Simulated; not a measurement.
# N2, PBE: a self-consistent calculation at fixed positions

Program: an electronic-structure code (development build), plane waves with its own PAW datasets. The system is an isolated atom, molecule or cluster in a periodic box.

## Input

Lengths are in Å, energies in eV and positions fractional. Keys for the starting density, mixing and convergence are left out.

```yaml
crystal:
  lattice:
    - [7.111771, 0.0, 0.0]
    - [0.0, 9.168001, 0.0]
    - [0.0, 0.0, 10.804285]
  atoms:
    - { symbol: "N", position: [0.15233, 0.811986, 0.101439] }
    - { symbol: "N", position: [0.035496, 0.91648, 0.23674] }
kpoints:
  mp_grid: { grid: [1, 1, 1], shift: [0.0, 0.0, 0.0] }
magnetization:
  spin_polarized: false
scf:
  occupations: { method: fermi_dirac }
  lower_state_search: "off"
hamiltonian:
  pseudopotentials: { kind: paw }
  xc: pbe
basis:
  ecutwfc: 420
```

## Result

- Free energy: -757.8419 eV per cell, -378.9210 eV per atom (its zero depends on the PAW datasets)
- Energy extrapolated to zero smearing: -757.8410 eV per cell
- Valence electrons: 10
- k-points at the start of the run: 1
- Spin: not polarised

Electrons near each atom are the smooth valence density's integral over a sphere (radii in Å: N 1.02). The spheres may overlap, only waves up to 11 Å⁻¹ are summed, and the values aren't ionic charges.

| Atom | Electrons |
|---|---|
| N 1 | 4.03 |
| N 2 | 4.03 |

Long-wave Fourier components of the smooth valence density, as its integral over the cell times exp(-iG·r), in electrons:

| h k l | d, Å | Re | Im |
|---|---|---|---|
| 0 0 1 | 10.804 | 4.27 | -7.66 |
| 0 1 0 | 9.168 | 5.89 | 6.75 |
| 1 0 0 | 7.112 | 7.08 | -4.74 |
| 0 1 1 | 6.990 | 6.53 | -1.39 |
| 0 1 -1 | 6.990 | -3.06 | 8.52 |
| 1 0 1 | 5.940 | -0.71 | -8.73 |
| 1 0 -1 | 5.940 | 5.52 | 2.82 |
| 1 1 0 | 5.619 | 8.34 | 2.25 |
| 1 -1 0 | 5.619 | 0.85 | -6.61 |
| 0 0 2 | 5.402 | -2.99 | -4.83 |
| 1 1 1 | 4.985 | 5.38 | -5.53 |
| 1 1 -1 | 4.985 | 1.81 | 7.23 |
| 1 -1 1 | 4.985 | -6.46 | -4.77 |
| 1 -1 -1 | 4.985 | 3.43 | -1.37 |

This state isn't known to be the ground state.
